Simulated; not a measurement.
# CsHgN3O6, a composed functional: a self-consistent calculation at fixed positions

Program: an electronic-structure code (development build), plane waves with its own PAW datasets. The cell is strained, with displaced atoms. It was generated, and needn't be a real material.

## Input

Lengths are in Å, energies in eV and positions fractional. Keys for the starting density, mixing and convergence are left out.

```yaml
crystal:
  lattice:
    - [5.506467, -0.010741, -0.053348]
    - [-0.010741, 5.472962, -0.078564]
    - [-0.053348, -0.078564, 5.501354]
  atoms:
    - { symbol: Cs, position: [0.001764, 0.990049, 0.010908] }
    - { symbol: Hg, position: [0.50026, 0.514558, 0.479251] }
    - { symbol: "N", position: [0.985148, 0.510326, 0.503349] }
    - { symbol: "N", position: [0.486316, 0.027904, 0.494176] }
    - { symbol: "N", position: [0.499774, 0.51008, 0.024598] }
    - { symbol: O, position: [0.005019, 0.254383, 0.522506] }
    - { symbol: O, position: [0.017031, 0.75165, 0.488307] }
    - { symbol: O, position: [0.50642, 0.031356, 0.222648] }
    - { symbol: O, position: [0.509341, 0.011109, 0.779309] }
    - { symbol: O, position: [0.226509, 0.503096, 0.012009] }
    - { symbol: O, position: [0.749014, 0.498972, 0.963987] }
kpoints:
  mp_grid: { grid: [3, 4, 4], shift: [0.5, 0.0, 0.5] }
magnetization:
  spin_polarized: false
scf:
  occupations: { method: fermi_dirac, width: 0.0167 }
  lower_state_search: "off"
hamiltonian:
  pseudopotentials: { kind: paw }
  xc: { exchange: r2scan, correlation: pbesol }
basis:
  ecutwfc: 500
```

## Result

- Free energy: -24088.4446 eV per cell, -2189.8586 eV per atom (its zero depends on the PAW datasets)
- Energy extrapolated to zero smearing: -24088.4383 eV per cell
- Valence electrons: 80
- k-points at the start of the run: 24
- Spin: not polarised

Electrons near each atom are the smooth valence density's integral over a sphere (radii in Å: Cs 1.40, Hg 1.40, N 1.02, O 0.95). The spheres may overlap, only waves up to 11 Å⁻¹ are summed, and the values aren't ionic charges.

| Atom | Electrons |
|---|---|
| Cs 1 | 6.72 |
| Hg 2 | 18.37 |
| N 3 | 5.18 |
| N 4 | 4.63 |
| N 5 | 4.85 |
| O 6 | 5.55 |
| O 7 | 5.68 |
| O 8 | 5.48 |
| O 9 | 5.41 |
| O 10 | 5.49 |
| O 11 | 5.57 |

Long-wave Fourier components of the smooth valence density, as its integral over the cell times exp(-iG·r), in electrons:

| h k l | d, Å | Re | Im |
|---|---|---|---|
| 1 0 0 | 5.506 | -14.5 | -0.17 |
| 0 0 1 | 5.499 | -13.0 | -2.21 |
| 0 1 0 | 5.471 | -15.1 | 0.32 |
| 0 1 -1 | 3.935 | 7.04 | -1.95 |
| 1 0 -1 | 3.929 | 6.59 | -2.21 |
| 1 -1 0 | 3.889 | 4.66 | -1.27 |
| 1 1 0 | 3.873 | 5.57 | 0.42 |
| 1 0 1 | 3.853 | 3.25 | 3.34 |
| 0 1 1 | 3.824 | 8.21 | 0.80 |
| 1 1 -1 | 3.218 | -4.93 | 4.17 |
| 1 -1 1 | 3.185 | -2.19 | -2.17 |
| 1 -1 -1 | 3.165 | -2.01 | 2.74 |
| 1 1 1 | 3.117 | 0.16 | -1.09 |
| 2 0 0 | 2.753 | 30.2 | -2.08 |

This state isn't known to be the ground state.
